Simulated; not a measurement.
# Tl3Y3Mg3, PBE: a self-consistent calculation at fixed positions

Program: an electronic-structure code (development build), plane waves with its own PAW datasets. The cell matches entry 7222790 of the Crystallography Open Database, at 0.989 times its volume per atom.

## Input

Lengths are in Å, energies in eV and positions fractional. Keys for the starting density, mixing and convergence are left out.

```yaml
crystal:
  lattice:
    - [3.738867, 6.475907, 0.0]
    - [-3.738867, 6.475907, 0.0]
    - [0.0, 0.0, 4.581794]
  atoms:
    - { symbol: Tl, position: [0.3333, 0.3334, 0.5] }
    - { symbol: Tl, position: [0.6667, 0.6666, 0.5] }
    - { symbol: "Y", position: [0.5712, 0.4288, 0.0] }
    - { symbol: "Y", position: [0.4288, 0.0, 0.0] }
    - { symbol: "Y", position: [0.0, 0.5712, 0.0] }
    - { symbol: Tl, position: [0.0, 0.0, 0.0] }
    - { symbol: Mg, position: [0.2442, 0.7558, 0.5] }
    - { symbol: Mg, position: [0.7558, 0.0, 0.5] }
    - { symbol: Mg, position: [0.0, 0.2442, 0.5] }
kpoints:
  mp_grid: { grid: [3, 3, 4], shift: [0.0, 0.0, 0.5] }
magnetization:
  spin_polarized: false
scf:
  occupations: { method: fermi_dirac }
  lower_state_search: "off"
hamiltonian:
  pseudopotentials: { kind: paw }
  xc: pbe
basis:
  ecutwfc: 420
```

## Result

- Free energy: -51653.0579 eV per cell, -5739.2287 eV per atom (its zero depends on the PAW datasets)
- Energy extrapolated to zero smearing: -51653.0234 eV per cell
- Valence electrons: 102
- k-points at the start of the run: 8
- Spin: not polarised

Electrons near each atom are the smooth valence density's integral over a sphere (radii in Å: Tl 1.40, Y 1.40, Mg 1.40). The spheres may overlap, only waves up to 11 Å⁻¹ are summed, and the values aren't ionic charges.

| Atom | Electrons |
|---|---|
| Tl 1 | 11.54 |
| Tl 2 | 11.54 |
| Y 3 | 8.81 |
| Y 4 | 8.81 |
| Y 5 | 8.81 |
| Tl 6 | 11.50 |
| Mg 7 | 8.99 |
| Mg 8 | 8.99 |
| Mg 9 | 8.99 |

Long-wave Fourier components of the smooth valence density, as its integral over the cell times exp(-iG·r), in electrons:

| h k l | d, Å | Re | Im |
|---|---|---|---|
| 0 1 0 | 6.476 | 2.38 | 0.00 |
| 1 0 0 | 6.476 | 2.39 | 0.00 |
| 1 1 0 | 6.476 | 2.39 | 0.00 |
| 0 0 1 | 4.582 | -12.0 | 0.00 |
| 0 1 1 | 3.740 | 3.48 | 0.00 |
| 0 1 -1 | 3.740 | 3.48 | 0.00 |
| 1 0 1 | 3.740 | 3.47 | 0.00 |
| 1 0 -1 | 3.740 | 3.47 | 0.00 |
| 1 1 1 | 3.740 | 3.47 | 0.00 |
| 1 1 -1 | 3.740 | 3.47 | 0.00 |
| 1 2 0 | 3.739 | 10.8 | 4.28 |
| 1 -1 0 | 3.739 | 10.8 | 4.28 |
| 2 1 0 | 3.739 | 10.8 | -4.28 |
| 0 2 0 | 3.238 | 5.36 | 0.00 |

This state isn't known to be the ground state.
